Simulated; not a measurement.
# Ag4P4, r2SCAN: a self-consistent calculation at fixed positions

Program: an electronic-structure code (development build), plane waves with its own PAW datasets. The cell is a slab in vacuum. It was generated, and needn't be a real material.

## Input

Lengths are in Å, energies in eV and positions fractional. Keys for the starting density, mixing and convergence are left out.

```yaml
crystal:
  lattice:
    - [3.645132, 0.0, 0.0]
    - [1.771715, -3.205278, 0.0]
    - [0.0, 0.0, 27.31492333]
  atoms:
    - { symbol: Ag, position: [0.045388, 0.151605, 0.31118521] }
    - { symbol: Ag, position: [0.323817, 0.370653, 0.4204535] }
    - { symbol: Ag, position: [0.598647, 0.824125, 0.51472391] }
    - { symbol: Ag, position: [0.884578, 0.114777, 0.62926366] }
    - { symbol: P, position: [0.911154, 0.698511, 0.36919929] }
    - { symbol: P, position: [0.094091, 0.051938, 0.4704241] }
    - { symbol: P, position: [0.34771, 0.420202, 0.56993445] }
    - { symbol: P, position: [0.557085, 0.742531, 0.6888148] }
kpoints:
  mp_grid: { grid: [6, 6, 1], shift: [0.5, 0.0, 0.0] }
magnetization:
  spin_polarized: false
scf:
  occupations: { method: fermi_dirac }
  lower_state_search: "off"
hamiltonian:
  pseudopotentials: { kind: paw }
  xc: r2scan
efield:
  axis: 3
  dipole_correction: true
basis:
  ecutwfc: 500
```

## Result

- Free energy: -33443.4865 eV per cell, -4180.4358 eV per atom (its zero depends on the PAW datasets)
- Energy extrapolated to zero smearing: -33443.4100 eV per cell
- Valence electrons: 96
- k-points at the start of the run: 18
- Spin: not polarised

Electrons near each atom are the smooth valence density's integral over a sphere (radii in Å: Ag 1.40, P 1.39). The spheres may overlap, only waves up to 11 Å⁻¹ are summed, and the values aren't ionic charges.

| Atom | Electrons |
|---|---|
| Ag 1 | 18.02 |
| Ag 2 | 18.71 |
| Ag 3 | 18.58 |
| Ag 4 | 18.12 |
| P 5 | 5.14 |
| P 6 | 5.32 |
| P 7 | 4.46 |
| P 8 | 3.96 |

Long-wave Fourier components of the smooth valence density, as its integral over the cell times exp(-iG·r), in electrons:

| h k l | d, Å | Re | Im |
|---|---|---|---|
| 0 0 1 | 27.315 | -70.0 | -8.95 |
| 0 0 2 | 13.658 | 17.6 | 6.11 |
| 0 0 3 | 9.105 | 14.3 | 3.29 |
| 0 0 4 | 6.829 | -9.43 | -3.84 |
| 0 0 5 | 5.463 | -8.43 | -8.10 |
| 0 0 6 | 4.553 | 12.3 | 17.0 |
| 0 0 7 | 3.902 | -3.02 | -6.35 |
| 0 0 8 | 3.414 | -1.07 | -19.5 |
| 0 1 0 | 3.205 | 13.8 | -15.0 |
| 1 0 0 | 3.190 | 6.35 | -0.11 |
| 0 1 1 | 3.183 | -16.8 | 10.4 |
| 0 1 -1 | 3.183 | 1.92 | 1.87 |
| 1 0 1 | 3.169 | -12.2 | -6.65 |
| 1 0 -1 | 3.169 | 18.6 | 6.08 |

This state isn't known to be the ground state.
